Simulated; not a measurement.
# Pd4Zn4Eu4, a composed functional +U: a self-consistent calculation at fixed positions

Program: an electronic-structure code (development build), plane waves with its own PAW datasets. The cell is a known structure type with other elements put in, at an estimated volume. It was generated, and needn't be a real material.

## Input

Lengths are in Å, energies in eV and positions fractional. Keys for the starting density, mixing and convergence are left out.

```yaml
crystal:
  lattice:
    - [7.12577722, 0.0, 0.0]
    - [0.0, 4.25601731, 0.0]
    - [0.0, 0.0, 8.13162336]
  symmetry: { detect: false, time_reversal: true }
  atoms:
    - { symbol: Pd, position: [0.1417, 0.25, 0.0623] }
    - { symbol: Pd, position: [0.3583, 0.75, 0.5623] }
    - { symbol: Pd, position: [0.6417, 0.25, 0.4377] }
    - { symbol: Pd, position: [0.8583, 0.75, 0.9377] }
    - { symbol: Zn, position: [0.2717, 0.25, 0.3741] }
    - { symbol: Zn, position: [0.2283, 0.75, 0.8741] }
    - { symbol: Zn, position: [0.7717, 0.25, 0.1259] }
    - { symbol: Zn, position: [0.7283, 0.75, 0.6259] }
    - { symbol: Eu, position: [0.0348, 0.25, 0.6771] }
    - { symbol: Eu, position: [0.4652, 0.75, 0.1771] }
    - { symbol: Eu, position: [0.5348, 0.25, 0.8229] }
    - { symbol: Eu, position: [0.9652, 0.75, 0.3229] }
kpoints:
  mp_grid: { grid: [3, 4, 3], shift: [0.0, 0.5, 0.5] }
magnetization:
  spin_polarized: false
scf:
  occupations: { method: fermi_dirac }
hamiltonian:
  pseudopotentials: { kind: paw }
  xc:
    exchange: { pbe: { weight: 1.0, kappa: 0.986, mu: 0.1018 } }
    correlation: lda
  hubbard:
    projectors: all-electron-ortho-atomic
    sites:
      - { species: Eu, l: f, u_eff: 6.02 }
      - { species: Pd, l: d, u_eff: 2.8 }
basis:
  ecutwfc: 420
```

## Result

- Free energy: -75691.2533 eV per cell, -6307.6044 eV per atom (its zero depends on the PAW datasets)
- Energy extrapolated to zero smearing: -75691.0138 eV per cell
- Valence electrons: 188
- k-points at the start of the run: 18
- Spin: not polarised

Electrons near each atom are the smooth valence density's integral over a sphere (radii in Å: Pd 1.40, Zn 1.40, Eu 1.40). The spheres may overlap, only waves up to 11 Å⁻¹ are summed, and the values aren't ionic charges.

| Atom | Electrons |
|---|---|
| Pd 1 | 17.34 |
| Pd 2 | 17.34 |
| Pd 3 | 17.34 |
| Pd 4 | 17.34 |
| Zn 5 | 11.41 |
| Zn 6 | 11.41 |
| Zn 7 | 11.41 |
| Zn 8 | 11.41 |
| Eu 9 | 14.67 |
| Eu 10 | 14.67 |
| Eu 11 | 14.67 |
| Eu 12 | 14.67 |

Eigenvalues of the Hubbard occupation matrices (for one spin):

- Pd 1 4d: 0.94 0.95 0.95 0.96 0.96
- Pd 2 4d: 0.94 0.95 0.95 0.96 0.96
- Pd 3 4d: 0.94 0.95 0.95 0.96 0.96
- Pd 4 4d: 0.94 0.95 0.95 0.96 0.96
- Eu 9 4f: 0.01 0.01 0.01 0.11 1.00 1.00 1.00
- Eu 10 4f: 0.01 0.01 0.01 0.11 1.00 1.00 1.00
- Eu 11 4f: 0.01 0.01 0.01 0.11 1.00 1.00 1.00
- Eu 12 4f: 0.01 0.01 0.01 0.11 1.00 1.00 1.00

Long-wave Fourier components of the smooth valence density, as its integral over the cell times exp(-iG·r), in electrons:

| h k l | d, Å | Re | Im |
|---|---|---|---|
| 1 0 1 | 5.359 | 16.8 | 0.00 |
| 1 0 -1 | 5.359 | 16.8 | 0.00 |
| 0 0 2 | 4.066 | 10.7 | 0.00 |
| 0 1 1 | 3.771 | -7.00 | 0.00 |
| 0 1 -1 | 3.771 | 6.99 | 0.00 |
| 2 0 0 | 3.563 | -6.99 | 0.00 |
| 1 0 2 | 3.531 | 0.08 | 0.00 |
| 1 0 -2 | 3.531 | -0.08 | 0.00 |
| 1 1 1 | 3.333 | -7.62 | 0.00 |
| 1 1 -1 | 3.333 | -7.62 | 0.00 |
| 1 -1 1 | 3.333 | 7.62 | 0.00 |
| 1 -1 -1 | 3.333 | 7.62 | 0.00 |
| 2 0 1 | 3.263 | 3.65 | 0.00 |
| 2 0 -1 | 3.263 | -3.65 | 0.00 |

This state isn't known to be the ground state.
